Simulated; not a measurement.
# HgCl2, r2SCAN: a self-consistent calculation at fixed positions

Program: an electronic-structure code (development build), plane waves with its own PAW datasets. The cell is a known structure type with other elements put in, at an estimated volume, with no exact symmetry. It was generated, and needn't be a real material. It carries a charge of +1 e.

## Input

Lengths are in Å, energies in eV and positions fractional. Keys for the starting density, mixing and convergence are left out.

```yaml
crystal:
  lattice:
    - [3.84402816, -0.09865991, 0.07045038]
    - [-2.00745562, 3.44587693, -0.08849693]
    - [0.16916626, -2.36233171, 6.36364532]
  atoms:
    - { symbol: Hg, position: [0.931352, 0.962026, 0.009412], spin: 0.3333 }
    - { symbol: Cl, position: [0.199515, 0.435891, 0.690405], spin: 0.3333 }
    - { symbol: Cl, position: [0.660761, 0.473588, 0.274339], spin: 0.3333 }
kpoints:
  mp_grid: { grid: [6, 6, 3], shift: [0.5, 0.5, 0.0] }
magnetization:
  spin_polarized: true
scf:
  occupations: { method: fermi_dirac, width: 0.0578 }
hamiltonian:
  pseudopotentials: { kind: paw }
  xc: r2scan
basis:
  ecutwfc: 500
total_charge: 1.0
```

## Result

- Free energy: -15999.6141 eV per cell, -5333.2047 eV per atom (its zero depends on the PAW datasets)
- Energy extrapolated to zero smearing: -15999.5982 eV per cell
- Valence electrons: 33
- k-points at the start of the run: 54
- Spin: collinear
- Total spin moment of the cell: about 1.0 μB

Electrons near each atom are the smooth valence density's integral over a sphere (radii in Å: Hg 1.40, Cl 1.28). The spheres may overlap, only waves up to 11 Å⁻¹ are summed, and the values aren't ionic charges. The spin moments are the program's own, from other spheres that don't overlap.

| Atom | Electrons | Spin moment, μB |
|---|---|---|
| Hg 1 | 18.11 | 0.04 |
| Cl 2 | 5.78 | 0.60 |
| Cl 3 | 5.88 | 0.31 |

Long-wave Fourier components of the smooth valence density, as the integral over the cell of the density times exp(-iG·r), in electrons:

| h k l | d, Å | Re | Im |
|---|---|---|---|
| 0 0 1 | 6.323 | 14.4 | -1.40 |
| 0 1 -1 | 3.357 | 14.0 | 4.12 |
| 1 -1 0 | 3.334 | 15.0 | 2.81 |
| 1 -1 1 | 3.261 | 5.91 | -0.21 |
| 1 0 0 | 3.232 | 11.1 | 5.11 |
| 0 1 0 | 3.164 | 5.72 | 1.05 |
| 0 0 2 | 3.161 | 6.66 | -2.94 |
| 1 0 -1 | 3.078 | 5.04 | 3.88 |
| 0 1 -2 | 2.799 | 16.6 | 4.46 |
| 1 -1 -1 | 2.712 | 16.1 | 3.08 |
| 1 0 1 | 2.712 | 15.5 | 7.12 |
| 1 -1 2 | 2.598 | 12.2 | 1.34 |
| 0 1 1 | 2.492 | 11.9 | 2.55 |
| 1 0 -2 | 2.459 | 11.5 | 6.00 |

This state isn't known to be the ground state.
